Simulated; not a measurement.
# PtMn, r2SCAN +U with spin-orbit coupling: a self-consistent calculation at fixed positions

Program: an electronic-structure code (development build), plane waves with its own PAW datasets. The cell is a known structure type with other elements put in, at an estimated volume. It was generated, and needn't be a real material.

## Input

Lengths are in Å, energies in eV and positions fractional. Keys for the starting density, mixing and convergence are left out.

```yaml
crystal:
  lattice:
    - [3.169222, 0.0, 0.0]
    - [0.0, 3.169222, 0.0]
    - [0.0, 0.0, 3.169222]
  atoms:
    - { symbol: Pt, position: [0.5, 0.5, 0.5] }
    - { symbol: Mn, position: [0.0, 0.0, 0.0] }
kpoints:
  mp_grid: { grid: [6, 6, 6], shift: [0.0, 0.0, 0.0] }
magnetization:
  noncollinear: true
  spin_orbit: true
scf:
  occupations: { method: fermi_dirac, width: 0.0584 }
hamiltonian:
  pseudopotentials: { kind: paw_fr }
  xc: r2scan
  hubbard:
    projectors: all-electron-ortho-atomic
    sites: [{ species: Pt, l: d, u_eff: 5.31 }]
basis:
  ecutwfc: 500
```

## Result

- Free energy: -16410.8392 eV per cell, -8205.4196 eV per atom (its zero depends on the PAW datasets)
- Energy extrapolated to zero smearing: -16410.8061 eV per cell
- Valence electrons: 33
- k-points at the start of the run: 20
- Spin: spinor wavefunctions, with every site's spin moment under 0.01 μB

Electrons near each atom are the smooth valence density's integral over a sphere (radii in Å: Pt 1.40, Mn 1.40). The spheres may overlap, only waves up to 11 Å⁻¹ are summed, and the values aren't ionic charges.

| Atom | Electrons |
|---|---|
| Pt 1 | 17.03 |
| Mn 2 | 14.20 |

Eigenvalues of the Hubbard occupation matrices (spin and orbital together):

- Pt 1 5d: 0.89 0.89 0.90 0.90 0.90 0.90 0.97 0.97 0.97 0.97

Long-wave Fourier components of the smooth valence density, as its integral over the cell times exp(-iG·r), in electrons:

| h k l | d, Å | Re | Im |
|---|---|---|---|
| 0 0 1 | 3.169 | -0.81 | 0.00 |
| 0 1 0 | 3.169 | -0.81 | 0.00 |
| 1 0 0 | 3.169 | -0.81 | 0.00 |
| 0 1 1 | 2.241 | 16.0 | 0.00 |
| 0 1 -1 | 2.241 | 16.0 | 0.00 |
| 1 0 1 | 2.241 | 16.0 | 0.00 |
| 1 0 -1 | 2.241 | 16.0 | 0.00 |
| 1 1 0 | 2.241 | 16.0 | 0.00 |
| 1 -1 0 | 2.241 | 16.0 | 0.00 |
| 1 1 1 | 1.830 | 1.43 | 0.00 |
| 1 1 -1 | 1.830 | 1.43 | 0.00 |
| 1 -1 1 | 1.830 | 1.43 | 0.00 |
| 1 -1 -1 | 1.830 | 1.43 | 0.00 |
| 0 0 2 | 1.585 | 9.55 | 0.00 |

A later search on this cell and these settings reached a lower state, so the state above isn't the ground state.
